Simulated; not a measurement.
# La4Cd4Pb2F2Mg2, r2SCAN: a self-consistent calculation at fixed positions

Program: an electronic-structure code (development build), plane waves with its own PAW datasets. The cell is a stack of two films. It was generated, and needn't be a real material.

## Input

Lengths are in Å, energies in eV and positions fractional. Keys for the starting density, mixing and convergence are left out.

```yaml
crystal:
  lattice:
    - [3.769376, -0.021199, 0.001181]
    - [0.021199, -3.776002, 0.002329]
    - [0.007052, -0.013902, 22.884536]
  atoms:
    - { symbol: La, position: [0.887757, 0.034324, 0.037389] }
    - { symbol: La, position: [0.866519, 0.034711, 0.206158] }
    - { symbol: La, position: [0.87153, 0.017525, 0.375029] }
    - { symbol: La, position: [0.901825, 0.024128, 0.550469] }
    - { symbol: Cd, position: [0.397495, 0.539384, 0.132245] }
    - { symbol: Cd, position: [0.373696, 0.494796, 0.29741] }
    - { symbol: Cd, position: [0.418831, 0.487653, 0.471062] }
    - { symbol: Cd, position: [0.377784, 0.51918, 0.63737] }
    - { symbol: Pb, position: [0.850551, 0.811213, 0.781619] }
    - { symbol: Pb, position: [0.330308, 0.398139, 0.957642] }
    - { symbol: F, position: [0.824301, 0.853202, 0.914362] }
    - { symbol: F, position: [0.308945, 0.386491, 0.824805] }
    - { symbol: Mg, position: [0.349161, 0.872436, 0.725453] }
    - { symbol: Mg, position: [0.854268, 0.378509, 0.719842] }
kpoints:
  mp_grid: { grid: [5, 5, 1], shift: [0.5, 0.0, 0.0] }
magnetization:
  spin_polarized: false
scf:
  occupations: { method: fermi_dirac }
  lower_state_search: "off"
hamiltonian:
  pseudopotentials: { kind: paw }
  xc: r2scan
basis:
  ecutwfc: 500
```

## Result

- Free energy: -87439.4724 eV per cell, -6245.6766 eV per atom (its zero depends on the PAW datasets)
- Energy extrapolated to zero smearing: -87439.2752 eV per cell
- Valence electrons: 186
- k-points at the start of the run: 13
- Spin: not polarised

Electrons near each atom are the smooth valence density's integral over a sphere (radii in Å: La 1.40, Cd 1.40, Pb 1.40, F 0.96, Mg 1.40). The spheres may overlap, only waves up to 11 Å⁻¹ are summed, and the values aren't ionic charges.

| Atom | Electrons |
|---|---|
| La 1 | 8.32 |
| La 2 | 8.26 |
| La 3 | 8.23 |
| La 4 | 8.24 |
| Cd 5 | 18.89 |
| Cd 6 | 18.89 |
| Cd 7 | 18.86 |
| Cd 8 | 18.98 |
| Pb 9 | 12.47 |
| Pb 10 | 11.97 |
| F 11 | 6.64 |
| F 12 | 6.65 |
| Mg 13 | 9.91 |
| Mg 14 | 9.86 |

Long-wave Fourier components of the smooth valence density, as its integral over the cell times exp(-iG·r), in electrons:

| h k l | d, Å | Re | Im |
|---|---|---|---|
| 0 0 1 | 22.884 | -7.47 | 7.26 |
| 0 0 2 | 11.442 | -13.9 | -9.35 |
| 0 0 3 | 7.628 | 4.79 | -10.1 |
| 0 0 4 | 5.721 | 9.76 | 9.19 |
| 0 0 5 | 4.577 | -17.8 | 13.1 |
| 0 0 6 | 3.814 | 9.32 | 41.0 |
| 0 1 0 | 3.776 | -44.3 | 4.18 |
| 1 0 0 | 3.769 | -29.7 | -24.6 |
| 0 1 1 | 3.726 | 5.13 | 8.67 |
| 0 1 -1 | 3.725 | 18.9 | -6.12 |
| 1 0 1 | 3.720 | 4.66 | 17.1 |
| 1 0 -1 | 3.719 | 18.0 | -5.63 |
| 0 1 2 | 3.587 | 5.18 | 0.52 |
| 0 1 -2 | 3.584 | -1.71 | -20.1 |

This state isn't known to be the ground state.
